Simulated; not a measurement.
# S2NaCr, HSE06: a self-consistent calculation at fixed positions

Program: an electronic-structure code (development build), plane waves with its own PAW datasets. The cell is a crystal's, with a point defect. It was generated, and needn't be a real material.

## Input

Lengths are in Å, energies in eV and positions fractional. Keys for the starting density, mixing and convergence are left out.

```yaml
crystal:
  lattice:
    - [-0.00518, -1.736155, 2.89366]
    - [0.866614, -3.286278, -0.02788]
    - [6.945144, 0.104176, 0.051215]
  atoms:
    - { symbol: S, position: [0.988254, 0.992527, 0.007402] }
    - { symbol: Na, position: [0.502542, 0.999561, 0.500319] }
    - { symbol: S, position: [0.259691, 0.455032, 0.798766] }
    - { symbol: Cr, position: [0.763605, 0.517227, 0.220164], spin: 3.0 }
kpoints:
  mp_grid: { grid: [4, 4, 2], shift: [0, 0, 0] }
magnetization:
  spin_polarized: true
scf:
  occupations: { method: cold, width: 0.0515 }
hamiltonian:
  pseudopotentials: { kind: paw }
  xc: hse06
basis:
  ecutwfc: 420
```

## Result

The hybrid ran on the mesh above. Its free energy and density were then corrected to a 6×6×3 mesh, by adding the change that a PBE run showed between the two meshes.

- Free energy: -6665.9266 eV per cell, -1666.4816 eV per atom (its zero depends on the PAW datasets)
- Valence electrons: 35
- k-points at the start of the run: 20
- Spin: collinear
- Total spin moment of the cell: about 3.7 μB

Electrons near each atom are the smooth valence density's integral over a sphere (radii in Å: S 1.32, Na 1.40, Cr 1.40). The spheres may overlap, only waves up to 11 Å⁻¹ are summed, and the values aren't ionic charges. The spin moments are the program's own, from other spheres that don't overlap.

| Atom | Electrons | Spin moment, μB |
|---|---|---|
| S 1 | 5.49 | -0.05 |
| Na 2 | 8.52 | 0.07 |
| S 3 | 5.30 | 0.24 |
| Cr 4 | 13.26 | 3.54 |

Long-wave Fourier components of the smooth valence density, as the integral over the cell of the density times exp(-iG·r), in electrons:

| h k l | d, Å | Re | Im |
|---|---|---|---|
| 0 0 1 | 6.673 | 0.69 | -7.83 |
| 0 0 2 | 3.337 | -2.00 | -2.50 |
| 0 1 1 | 2.928 | -4.91 | 6.73 |
| 1 0 0 | 2.912 | -3.50 | 6.99 |
| 1 1 0 | 2.894 | -6.47 | -6.23 |
| 0 1 0 | 2.846 | -2.46 | 0.57 |
| 1 0 -1 | 2.820 | -2.20 | 2.20 |
| 1 1 1 | 2.803 | -2.53 | 0.21 |
| 0 1 2 | 2.541 | 17.7 | 1.52 |
| 1 0 1 | 2.539 | 18.0 | 0.13 |
| 1 1 -1 | 2.529 | 17.2 | -1.93 |
| 0 1 -1 | 2.390 | -7.64 | -6.17 |
| 1 0 -2 | 2.368 | -8.80 | -5.40 |
| 1 1 2 | 2.356 | -6.45 | 6.48 |

This state isn't known to be the ground state. The atoms' spin moments are those before the correction to the finer mesh. A hybrid can settle in a wrong state on a partly filled d or f shell, so these values are doubtful.
